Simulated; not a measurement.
# CNH5, a composed functional: a self-consistent calculation at fixed positions

Program: an electronic-structure code (development build), plane waves with its own PAW datasets. The system is an isolated atom, molecule or cluster in a periodic box.

## Input

Lengths are in Å, energies in eV and positions fractional. Keys for the starting density, mixing and convergence are left out.

```yaml
crystal:
  lattice:
    - [14.128167, 0.0, 0.0]
    - [0.0, 14.242234, 0.0]
    - [0.0, 0.0, 13.697652]
  atoms:
    - { symbol: C, position: [0.525798431, 0.481762054, 0.484779332] }
    - { symbol: "N", position: [0.480869721, 0.517888071, 0.573954143] }
    - { symbol: H, position: [0.47749434, 0.487593328, 0.426045857] }
    - { symbol: H, position: [0.586936667, 0.521398267, 0.469750571] }
    - { symbol: H, position: [0.545487103, 0.409755081, 0.495555873] }
    - { symbol: H, position: [0.479003319, 0.590244919, 0.567384104] }
    - { symbol: H, position: [0.413063333, 0.495519058, 0.57115139] }
kpoints:
  mp_grid: { grid: [1, 1, 1], shift: [0, 0, 0] }
magnetization:
  spin_polarized: false
scf:
  occupations: { method: fixed }
hamiltonian:
  pseudopotentials: { kind: paw }
  xc:
    exchange: hjs_pbesol
    correlation: pbesol
    exx: { coeff: 0.319, omega: 0.274 }
basis:
  ecutwfc: 420
```

## Result

- Free energy: -708.8022 eV per cell, -101.2575 eV per atom (its zero depends on the PAW datasets)
- Valence electrons: 14
- k-points at the start of the run: 1
- Spin: not polarised

Electrons near each atom are the smooth valence density's integral over a sphere (radii in Å: C 1.06, N 1.02, H 0.66). The spheres may overlap, only waves up to 11 Å⁻¹ are summed, and the values aren't ionic charges.

| Atom | Electrons |
|---|---|
| C 1 | 4.80 |
| N 2 | 5.46 |
| H 3 | 0.93 |
| H 4 | 0.93 |
| H 5 | 0.91 |
| H 6 | 0.94 |
| H 7 | 0.99 |

Long-wave Fourier components of the smooth valence density, as its integral over the cell times exp(-iG·r), in electrons:

| h k l | d, Å | Re | Im |
|---|---|---|---|
| 0 1 0 | 14.242 | -13.4 | 0.09 |
| 1 0 0 | 14.128 | -13.3 | 0.11 |
| 0 0 1 | 13.698 | -12.8 | 2.09 |
| 1 1 0 | 10.030 | 13.0 | -0.18 |
| 1 -1 0 | 10.030 | 12.5 | 0.02 |
| 0 1 1 | 9.873 | 11.7 | -2.01 |
| 0 1 -1 | 9.873 | 12.7 | 2.00 |
| 1 0 1 | 9.834 | 12.7 | -2.24 |
| 1 0 -1 | 9.834 | 11.6 | 1.80 |
| 1 1 1 | 8.093 | -11.9 | 2.18 |
| 1 1 -1 | 8.093 | -11.8 | -1.79 |
| 1 -1 1 | 8.093 | -12.4 | 2.05 |
| 1 -1 -1 | 8.093 | -10.3 | -1.70 |
| 0 2 0 | 7.121 | 11.7 | -0.21 |

This state isn't known to be the ground state.
